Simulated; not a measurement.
# CuO6TeBa2, r2SCAN: a self-consistent calculation at fixed positions

Program: an electronic-structure code (development build), plane waves with its own PAW datasets. The cell matches entry 1521262 of the Crystallography Open Database, at 1.016 times its volume per atom.

## Input

Lengths are in Å, energies in eV and positions fractional. Keys for the starting density, mixing and convergence are left out.

```yaml
crystal:
  lattice:
    - [0.0, 5.619194, 0.0]
    - [5.619194, 0.0, 0.0]
    - [2.809597, 2.809597, -4.343635]
  atoms:
    - { symbol: Cu, position: [0.0, 0.0, 0.0] }
    - { symbol: O, position: [0.244, 0.263, 0.0] }
    - { symbol: O, position: [0.263, 0.756, 0.0] }
    - { symbol: O, position: [0.756, 0.737, 0.0] }
    - { symbol: O, position: [0.737, 0.244, 0.0] }
    - { symbol: Te, position: [0.5, 0.5, 0.0] }
    - { symbol: O, position: [0.281, 0.281, 0.438] }
    - { symbol: O, position: [0.719, 0.719, 0.562] }
    - { symbol: Ba, position: [0.75, 0.25, 0.5] }
    - { symbol: Ba, position: [0.25, 0.75, 0.5] }
kpoints:
  mp_grid: { grid: [4, 4, 4], shift: [0.0, 0.0, 0.0] }
magnetization:
  spin_polarized: false
scf:
  occupations: { method: tetrahedron }
  lower_state_search: "off"
hamiltonian:
  pseudopotentials: { kind: paw }
  xc: r2scan
basis:
  ecutwfc: 500
```

## Result

- Free energy: -28970.5690 eV per cell, -2897.0569 eV per atom (its zero depends on the PAW datasets)
- Valence electrons: 91
- k-points at the start of the run: 14
- Spin: not polarised

Electrons near each atom are the smooth valence density's integral over a sphere (radii in Å: Cu 1.40, O 0.95, Te 1.40, Ba 1.40). The spheres may overlap, only waves up to 11 Å⁻¹ are summed, and the values aren't ionic charges.

| Atom | Electrons |
|---|---|
| Cu 1 | 18.61 |
| O 2 | 5.75 |
| O 3 | 5.75 |
| O 4 | 5.75 |
| O 5 | 5.75 |
| Te 6 | 15.23 |
| O 7 | 5.77 |
| O 8 | 5.77 |
| Ba 9 | 7.38 |
| Ba 10 | 7.38 |

Long-wave Fourier components of the smooth valence density, as its integral over the cell times exp(-iG·r), in electrons:

| h k l | d, Å | Re | Im |
|---|---|---|---|
| 0 1 0 | 4.718 | 1.94 | 0.00 |
| 0 1 1 | 4.718 | 1.94 | 0.00 |
| 1 0 0 | 4.718 | 1.94 | 0.00 |
| 1 0 1 | 4.718 | 1.94 | 0.00 |
| 0 0 1 | 4.344 | 28.0 | 0.00 |
| 1 1 1 | 3.973 | 26.9 | 0.00 |
| 1 -1 0 | 3.973 | 26.9 | 0.00 |
| 1 1 0 | 2.932 | 21.4 | 0.00 |
| 1 1 2 | 2.932 | 21.4 | 0.00 |
| 1 -1 1 | 2.932 | 21.4 | 0.00 |
| 1 -1 -1 | 2.932 | 21.4 | 0.00 |
| 0 2 1 | 2.810 | 20.2 | 0.00 |
| 2 0 1 | 2.810 | 20.2 | 0.00 |
| 0 1 2 | 2.574 | 9.58 | 0.00 |

This state isn't known to be the ground state.
